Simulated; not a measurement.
# RbCd4N3, PBE: a self-consistent calculation at fixed positions

Program: an electronic-structure code (development build), plane waves with its own PAW datasets. The cell is a known structure type with other elements put in, then strained and with its atoms displaced. It was generated, and needn't be a real material.

## Input

Lengths are in Å, energies in eV and positions fractional. Keys for the starting density, mixing and convergence are left out.

```yaml
crystal:
  lattice:
    - [3.983828, -0.039179, -0.030777]
    - [-2.025844, 3.531176, 0.023067]
    - [-2.08792, 1.214517, 11.268764]
  atoms:
    - { symbol: Rb, position: [0.507812, 0.567523, 0.490742] }
    - { symbol: Cd, position: [0.105225, 0.956604, 0.274684] }
    - { symbol: Cd, position: [0.929232, 0.09967, 0.750584] }
    - { symbol: Cd, position: [0.318585, 0.699553, 0.901694] }
    - { symbol: Cd, position: [0.66825, 0.261799, 0.090878] }
    - { symbol: "N", position: [0.268051, 0.807081, 0.718067] }
    - { symbol: "N", position: [0.825069, 0.238994, 0.311847] }
    - { symbol: "N", position: [0.023528, 0.975929, 0.993116] }
kpoints:
  mp_grid: { grid: [5, 5, 2], shift: [0.0, 0.0, 0.5] }
magnetization:
  spin_polarized: false
scf:
  occupations: { method: fermi_dirac, width: 0.0101 }
  lower_state_search: "off"
hamiltonian:
  pseudopotentials: { kind: paw }
  xc: pbe
basis:
  ecutwfc: 420
```

## Result

- Free energy: -37432.3538 eV per cell, -4679.0442 eV per atom (its zero depends on the PAW datasets)
- Energy extrapolated to zero smearing: -37432.3536 eV per cell
- Valence electrons: 104
- k-points at the start of the run: 25
- Spin: not polarised

Electrons near each atom are the smooth valence density's integral over a sphere (radii in Å: Rb 1.40, Cd 1.40, N 1.02). The spheres may overlap, only waves up to 11 Å⁻¹ are summed, and the values aren't ionic charges.

| Atom | Electrons |
|---|---|
| Rb 1 | 7.48 |
| Cd 2 | 18.78 |
| Cd 3 | 18.77 |
| Cd 4 | 18.87 |
| Cd 5 | 18.63 |
| N 6 | 4.64 |
| N 7 | 4.58 |
| N 8 | 4.50 |

Long-wave Fourier components of the smooth valence density, as its integral over the cell times exp(-iG·r), in electrons:

| h k l | d, Å | Re | Im |
|---|---|---|---|
| 0 0 1 | 11.250 | 22.8 | 0.98 |
| 0 0 2 | 5.625 | -17.4 | 8.72 |
| 0 0 3 | 3.750 | 5.16 | -4.22 |
| 0 1 0 | 3.491 | 21.3 | -2.97 |
| 1 -1 -1 | 3.481 | 12.5 | 1.56 |
| 0 1 1 | 3.440 | -9.32 | -4.91 |
| 1 0 0 | 3.414 | 11.6 | -3.94 |
| 1 -1 0 | 3.411 | -5.99 | 4.60 |
| 1 0 -1 | 3.374 | -10.9 | -0.59 |
| 1 -1 -2 | 3.246 | 4.86 | -5.10 |
| 0 1 -1 | 3.237 | 10.9 | 0.38 |
| 1 0 1 | 3.170 | 1.31 | 0.53 |
| 0 1 2 | 3.120 | -49.8 | 5.45 |
| 1 -1 1 | 3.083 | -47.5 | -1.92 |

This state isn't known to be the ground state.
